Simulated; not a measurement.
# YbP2Cu2, HSE06: a self-consistent calculation at fixed positions

Program: an electronic-structure code (development build), plane waves with its own PAW datasets. The cell is a known structure type with other elements put in, at an estimated volume. It was generated, and needn't be a real material.

## Input

Lengths are in Å, energies in eV and positions fractional. Keys for the starting density, mixing and convergence are left out.

```yaml
crystal:
  lattice:
    - [0.0, 3.917151, 0.0]
    - [3.917151, 0.0, 0.0]
    - [1.958575, 1.958575, -4.764489]
  atoms:
    - { symbol: Yb, position: [0.0, 0.0, 0.0] }
    - { symbol: P, position: [0.375, 0.375, 0.25] }
    - { symbol: P, position: [0.625, 0.625, 0.75] }
    - { symbol: Cu, position: [0.75, 0.25, 0.5] }
    - { symbol: Cu, position: [0.25, 0.75, 0.5] }
kpoints:
  mp_grid: { grid: [3, 3, 2], shift: [0, 0, 0] }
magnetization:
  spin_polarized: false
scf:
  occupations: { method: fermi_dirac }
hamiltonian:
  pseudopotentials: { kind: paw }
  xc: hse06
basis:
  ecutwfc: 420
```

## Result

The hybrid ran on the mesh above. Its free energy and density were then corrected to a 5×5×4 mesh, by adding the change that a PBE run showed between the two meshes.

- Free energy: -28557.3733 eV per cell, -5711.4747 eV per atom (its zero depends on the PAW datasets)
- Valence electrons: 72
- k-points at the start of the run: 8
- Spin: not polarised

Electrons near each atom are the smooth valence density's integral over a sphere (radii in Å: Yb 1.40, P 1.39, Cu 1.40). The spheres may overlap, only waves up to 11 Å⁻¹ are summed, and the values aren't ionic charges.

| Atom | Electrons |
|---|---|
| Yb 1 | 22.22 |
| P 2 | 4.90 |
| P 3 | 4.90 |
| Cu 4 | 19.16 |
| Cu 5 | 19.16 |

Long-wave Fourier components of the smooth valence density, as the integral over the cell of the density times exp(-iG·r), in electrons:

| h k l | d, Å | Re | Im |
|---|---|---|---|
| 0 0 1 | 4.764 | -13.7 | 0.00 |
| 0 1 0 | 3.623 | 14.7 | 0.00 |
| 0 1 1 | 3.623 | 14.7 | 0.00 |
| 1 0 0 | 3.623 | 14.7 | 0.00 |
| 1 0 1 | 3.623 | 14.7 | 0.00 |
| 1 1 1 | 2.770 | -9.57 | 0.00 |
| 1 -1 0 | 2.770 | -9.57 | 0.00 |
| 0 1 2 | 2.467 | 16.0 | 0.00 |
| 0 1 -1 | 2.467 | 16.0 | 0.00 |
| 1 0 2 | 2.467 | 16.0 | 0.00 |
| 1 0 -1 | 2.467 | 16.0 | 0.00 |
| 1 1 2 | 2.395 | 40.1 | 0.00 |
| 1 1 0 | 2.395 | 40.1 | 0.00 |
| 1 -1 1 | 2.395 | 40.1 | 0.00 |

This state isn't known to be the ground state.
